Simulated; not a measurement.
# Dy2Cs2Se6Zn2, PBE: a self-consistent calculation at fixed positions

Program: an electronic-structure code (development build), plane waves with its own PAW datasets. The cell is strained, with displaced atoms. It was generated, and needn't be a real material.

## Input

Lengths are in Å, energies in eV and positions fractional. Keys for the starting density, mixing and convergence are left out.

```yaml
crystal:
  lattice:
    - [4.258225, -0.13072, -0.087282]
    - [2.378745, -8.3205, 0.133837]
    - [0.230669, 0.245613, -10.941793]
  atoms:
    - { symbol: Dy, position: [0.987103, 0.980844, 0.011325] }
    - { symbol: Dy, position: [0.980966, 0.990691, 0.479503] }
    - { symbol: Cs, position: [0.712105, 0.502649, 0.762662] }
    - { symbol: Cs, position: [0.34627, 0.476852, 0.264162] }
    - { symbol: Se, position: [0.335638, 0.266814, 0.962001] }
    - { symbol: Se, position: [0.654311, 0.754743, 0.417081] }
    - { symbol: Se, position: [0.599941, 0.775126, 0.053156] }
    - { symbol: Se, position: [0.355638, 0.230272, 0.56432] }
    - { symbol: Se, position: [0.065788, 0.907358, 0.750287] }
    - { symbol: Se, position: [0.966639, 0.106357, 0.276292] }
    - { symbol: Zn, position: [0.454611, 0.086848, 0.752577] }
    - { symbol: Zn, position: [0.55191, 0.942584, 0.259623] }
kpoints:
  mp_grid: { grid: [5, 3, 2], shift: [0.0, 0.5, 0.5] }
magnetization:
  spin_polarized: false
scf:
  occupations: { method: fermi_dirac }
  lower_state_search: "off"
hamiltonian:
  pseudopotentials: { kind: paw }
  xc: pbe
basis:
  ecutwfc: 420
```

## Result

- Free energy: -72012.3496 eV per cell, -6001.0291 eV per atom (its zero depends on the PAW datasets)
- Energy extrapolated to zero smearing: -72011.5369 eV per cell
- Valence electrons: 178
- k-points at the start of the run: 15
- Spin: not polarised

Electrons near each atom are the smooth valence density's integral over a sphere (radii in Å: Dy 1.40, Cs 1.40, Se 1.40, Zn 1.40). The spheres may overlap, only waves up to 11 Å⁻¹ are summed, and the values aren't ionic charges.

| Atom | Electrons |
|---|---|
| Dy 1 | 17.81 |
| Dy 2 | 17.94 |
| Cs 3 | 6.70 |
| Cs 4 | 6.68 |
| Se 5 | 14.91 |
| Se 6 | 15.09 |
| Se 7 | 15.07 |
| Se 8 | 15.02 |
| Se 9 | 15.05 |
| Se 10 | 15.25 |
| Zn 11 | 11.19 |
| Zn 12 | 11.36 |

Long-wave Fourier components of the smooth valence density, as its integral over the cell times exp(-iG·r), in electrons:

| h k l | d, Å | Re | Im |
|---|---|---|---|
| 0 0 1 | 10.926 | -0.97 | -6.56 |
| 0 1 0 | 8.237 | 69.5 | -0.63 |
| 0 1 -1 | 6.727 | -16.7 | 6.71 |
| 0 1 1 | 6.437 | 9.28 | -1.62 |
| 0 0 2 | 5.463 | 13.1 | 9.97 |
| 0 1 -2 | 4.652 | 8.61 | -0.41 |
| 0 1 2 | 4.460 | -0.46 | 3.75 |
| 1 1 0 | 4.178 | -3.16 | 2.23 |
| 0 2 0 | 4.119 | 8.50 | 8.10 |
| 1 0 0 | 4.054 | -0.13 | -1.37 |
| 1 1 1 | 3.944 | -12.7 | -1.31 |
| 0 2 -1 | 3.913 | 2.65 | 12.6 |
| 1 0 1 | 3.868 | 15.7 | -3.83 |
| 1 1 -1 | 3.862 | 11.5 | 0.27 |

This state isn't known to be the ground state.
